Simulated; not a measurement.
# B2O6Li2Cd2, a composed functional: a self-consistent calculation at fixed positions

Program: an electronic-structure code (development build), plane waves with its own PAW datasets. The cell is strained, with displaced atoms. It was generated, and needn't be a real material.

## Input

Lengths are in Å, energies in eV and positions fractional. Keys for the starting density, mixing and convergence are left out.

```yaml
crystal:
  lattice:
    - [1.907185, 3.782918, 2.569041]
    - [6.343305, -0.150193, -0.128101]
    - [0.072604, 0.190864, -5.323296]
  atoms:
    - { symbol: B, position: [0.192083, 0.729114, 0.92529] }
    - { symbol: B, position: [0.80275, 0.251508, 0.08112] }
    - { symbol: O, position: [0.372155, 0.803777, 0.858827] }
    - { symbol: O, position: [0.633009, 0.17245, 0.139814] }
    - { symbol: O, position: [0.272268, 0.696278, 0.23043] }
    - { symbol: O, position: [0.739515, 0.297307, 0.782653] }
    - { symbol: Li, position: [0.426355, 0.34344, 0.378027] }
    - { symbol: Li, position: [0.564427, 0.646315, 0.613023] }
    - { symbol: Cd, position: [0.171781, 0.244496, 0.771128] }
    - { symbol: Cd, position: [0.834813, 0.766133, 0.265411] }
    - { symbol: O, position: [0.027658, 0.340228, 0.27431] }
    - { symbol: O, position: [0.956118, 0.680556, 0.725875] }
kpoints:
  mp_grid: { grid: [5, 3, 4], shift: [0.5, 0.0, 0.5] }
magnetization:
  spin_polarized: false
scf:
  occupations: { method: fermi_dirac }
  lower_state_search: "off"
hamiltonian:
  pseudopotentials: { kind: paw }
  xc: { exchange: { b88: 0.32, rpw86: 0.68 }, correlation: pbe }
basis:
  ecutwfc: 420
```

## Result

- Free energy: -20750.2579 eV per cell, -1729.1882 eV per atom (its zero depends on the PAW datasets)
- Energy extrapolated to zero smearing: -20750.2579 eV per cell
- Valence electrons: 88
- k-points at the start of the run: 30
- Spin: not polarised

Electrons near each atom are the smooth valence density's integral over a sphere (radii in Å: B 1.15, O 0.95, Li 1.40, Cd 1.40). The spheres may overlap, only waves up to 11 Å⁻¹ are summed, and the values aren't ionic charges.

| Atom | Electrons |
|---|---|
| B 1 | 5.70 |
| B 2 | 5.42 |
| O 3 | 5.91 |
| O 4 | 6.01 |
| O 5 | 5.84 |
| O 6 | 5.84 |
| Li 7 | 3.94 |
| Li 8 | 4.16 |
| Cd 9 | 18.84 |
| Cd 10 | 18.76 |
| O 11 | 5.83 |
| O 12 | 5.96 |

Long-wave Fourier components of the smooth valence density, as its integral over the cell times exp(-iG·r), in electrons:

| h k l | d, Å | Re | Im |
|---|---|---|---|
| 0 1 0 | 5.739 | -5.28 | 0.50 |
| 0 0 1 | 4.507 | 7.44 | -0.24 |
| 1 0 -1 | 4.301 | -23.4 | -2.29 |
| 1 1 0 | 4.167 | -15.1 | 1.84 |
| 0 1 1 | 4.079 | 25.1 | -4.70 |
| 1 0 0 | 3.919 | 14.4 | 0.24 |
| 1 1 -1 | 3.892 | -14.2 | -1.27 |
| 0 1 -1 | 3.177 | -14.3 | -2.66 |
| 1 -1 -1 | 3.119 | -8.28 | 1.06 |
| 1 2 0 | 3.004 | -13.2 | 2.98 |
| 0 2 0 | 2.869 | -47.0 | 0.81 |
| 0 2 1 | 2.755 | -2.30 | -2.74 |
| 1 -1 0 | 2.738 | 5.82 | 1.25 |
| 1 2 -1 | 2.685 | 9.53 | 1.43 |

This state isn't known to be the ground state.
